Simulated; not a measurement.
# AgO3, PBE: a self-consistent calculation at fixed positions

Program: an electronic-structure code (development build), plane waves with its own PAW datasets. The cell is a known structure type with other elements put in, then strained and with its atoms displaced. It was generated, and needn't be a real material.

## Input

Lengths are in Å, energies in eV and positions fractional. Keys for the starting density, mixing and convergence are left out.

```yaml
crystal:
  lattice:
    - [1.365736, 2.560598, -0.064368]
    - [-1.565127, 2.675717, -0.004182]
    - [-0.049115, -1.82144, 5.428483]
  atoms:
    - { symbol: Ag, position: [0.030159, 0.992853, 0.982967] }
    - { symbol: O, position: [0.264045, 0.930108, 0.325353] }
    - { symbol: O, position: [0.850357, 0.891294, 0.648899] }
    - { symbol: O, position: [0.509139, 0.384159, 0.496879] }
kpoints:
  mp_grid: { grid: [7, 7, 4], shift: [0.5, 0.5, 0.0] }
magnetization:
  spin_polarized: false
scf:
  occupations: { method: fermi_dirac }
  lower_state_search: "off"
hamiltonian:
  pseudopotentials: { kind: paw }
  xc: pbe
basis:
  ecutwfc: 420
```

## Result

- Free energy: -9280.0820 eV per cell, -2320.0205 eV per atom (its zero depends on the PAW datasets)
- Energy extrapolated to zero smearing: -9280.0427 eV per cell
- Valence electrons: 37
- k-points at the start of the run: 99
- Spin: not polarised

Electrons near each atom are the smooth valence density's integral over a sphere (radii in Å: Ag 1.40, O 0.95). The spheres may overlap, only waves up to 11 Å⁻¹ are summed, and the values aren't ionic charges.

| Atom | Electrons |
|---|---|
| Ag 1 | 18.72 |
| O 2 | 5.47 |
| O 3 | 5.56 |
| O 4 | 5.27 |

Long-wave Fourier components of the smooth valence density, as its integral over the cell times exp(-iG·r), in electrons:

| h k l | d, Å | Re | Im |
|---|---|---|---|
| 0 0 1 | 5.400 | 5.29 | 1.16 |
| 0 0 2 | 2.700 | 11.7 | 2.07 |
| 0 1 0 | 2.615 | 14.9 | 2.16 |
| 1 1 -1 | 2.590 | 13.6 | -4.23 |
| 0 1 -1 | 2.492 | 10.8 | 0.22 |
| 1 1 0 | 2.464 | 14.4 | 0.81 |
| 1 0 0 | 2.423 | 8.57 | -2.41 |
| 1 0 -1 | 2.396 | 17.6 | -5.37 |
| 0 1 1 | 2.236 | 8.53 | 1.11 |
| 1 1 -2 | 2.225 | 5.23 | -1.75 |
| 1 0 1 | 2.062 | 6.01 | 0.77 |
| 0 1 -2 | 2.023 | 2.94 | -4.56 |
| 1 0 -2 | 2.014 | 0.02 | -0.23 |
| 1 1 1 | 2.005 | 0.95 | -3.58 |

This state isn't known to be the ground state.
